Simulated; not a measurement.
# O7TiAl2B2, LDA: a self-consistent calculation at fixed positions

Program: an electronic-structure code (development build), plane waves with its own PAW datasets. The cell is a known structure type with other elements put in, then strained and with its atoms displaced. It was generated, and needn't be a real material.

## Input

Lengths are in Å, energies in eV and positions fractional. Keys for the starting density, mixing and convergence are left out.

```yaml
crystal:
  lattice:
    - [2.474731, 4.073423, 0.009702]
    - [-2.582735, 4.135779, 0.096088]
    - [-0.104548, -2.637024, 7.520887]
  atoms:
    - { symbol: O, position: [0.500939, 0.494538, 0.500309] }
    - { symbol: O, position: [0.319625, 0.957964, 0.797087] }
    - { symbol: O, position: [0.5231, 0.316819, 0.793204] }
    - { symbol: O, position: [0.949034, 0.513365, 0.79614] }
    - { symbol: O, position: [0.489602, 0.037427, 0.211245] }
    - { symbol: O, position: [0.046413, 0.681326, 0.207736] }
    - { symbol: O, position: [0.684201, 0.487325, 0.212208] }
    - { symbol: Ti, position: [0.995587, 0.012564, 7.6e-05] }
    - { symbol: Al, position: [0.573424, 0.559445, 0.711318] }
    - { symbol: Al, position: [0.434042, 0.426324, 0.285702] }
    - { symbol: B, position: [0.7396, 0.727481, 0.204086] }
    - { symbol: B, position: [0.259131, 0.259096, 0.789948] }
kpoints:
  mp_grid: { grid: [4, 4, 3], shift: [0.0, 0.5, 0.0] }
magnetization:
  spin_polarized: false
scf:
  occupations: { method: fermi_dirac, width: 0.0233 }
  lower_state_search: "off"
hamiltonian:
  pseudopotentials: { kind: paw }
  xc: lda
basis:
  ecutwfc: 420
```

## Result

- Free energy: -7672.0658 eV per cell, -639.3388 eV per atom (its zero depends on the PAW datasets)
- Energy extrapolated to zero smearing: -7672.0462 eV per cell
- Valence electrons: 66
- k-points at the start of the run: 24
- Spin: not polarised

Electrons near each atom are the smooth valence density's integral over a sphere (radii in Å: O 0.95, Ti 1.40, Al 1.40, B 1.15). The spheres may overlap, only waves up to 11 Å⁻¹ are summed, and the values aren't ionic charges.

| Atom | Electrons |
|---|---|
| O 1 | 5.93 |
| O 2 | 5.87 |
| O 3 | 5.95 |
| O 4 | 5.88 |
| O 5 | 5.84 |
| O 6 | 5.91 |
| O 7 | 6.00 |
| Ti 8 | 10.37 |
| Al 9 | 5.76 |
| Al 10 | 5.48 |
| B 11 | 5.27 |
| B 12 | 4.92 |

Long-wave Fourier components of the smooth valence density, as its integral over the cell times exp(-iG·r), in electrons:

| h k l | d, Å | Re | Im |
|---|---|---|---|
| 0 0 1 | 7.551 | 14.2 | -0.16 |
| 0 1 0 | 4.308 | -3.67 | -0.84 |
| 1 0 0 | 4.171 | -3.53 | 0.95 |
| 1 1 -1 | 4.019 | -3.81 | -1.09 |
| 1 0 -1 | 4.006 | 6.04 | 0.21 |
| 0 1 -1 | 4.004 | 5.00 | -0.41 |
| 1 1 0 | 3.889 | 5.53 | -0.91 |
| 0 0 2 | 3.775 | -16.8 | 0.82 |
| 0 1 1 | 3.526 | 19.9 | -0.23 |
| 1 0 1 | 3.376 | 18.8 | 0.10 |
| 1 1 -2 | 3.283 | 17.7 | 0.30 |
| 1 0 -2 | 3.128 | 3.68 | -0.21 |
| 1 1 1 | 3.080 | 3.42 | -0.48 |
| 0 1 -2 | 3.072 | 3.09 | -0.76 |

This state isn't known to be the ground state.
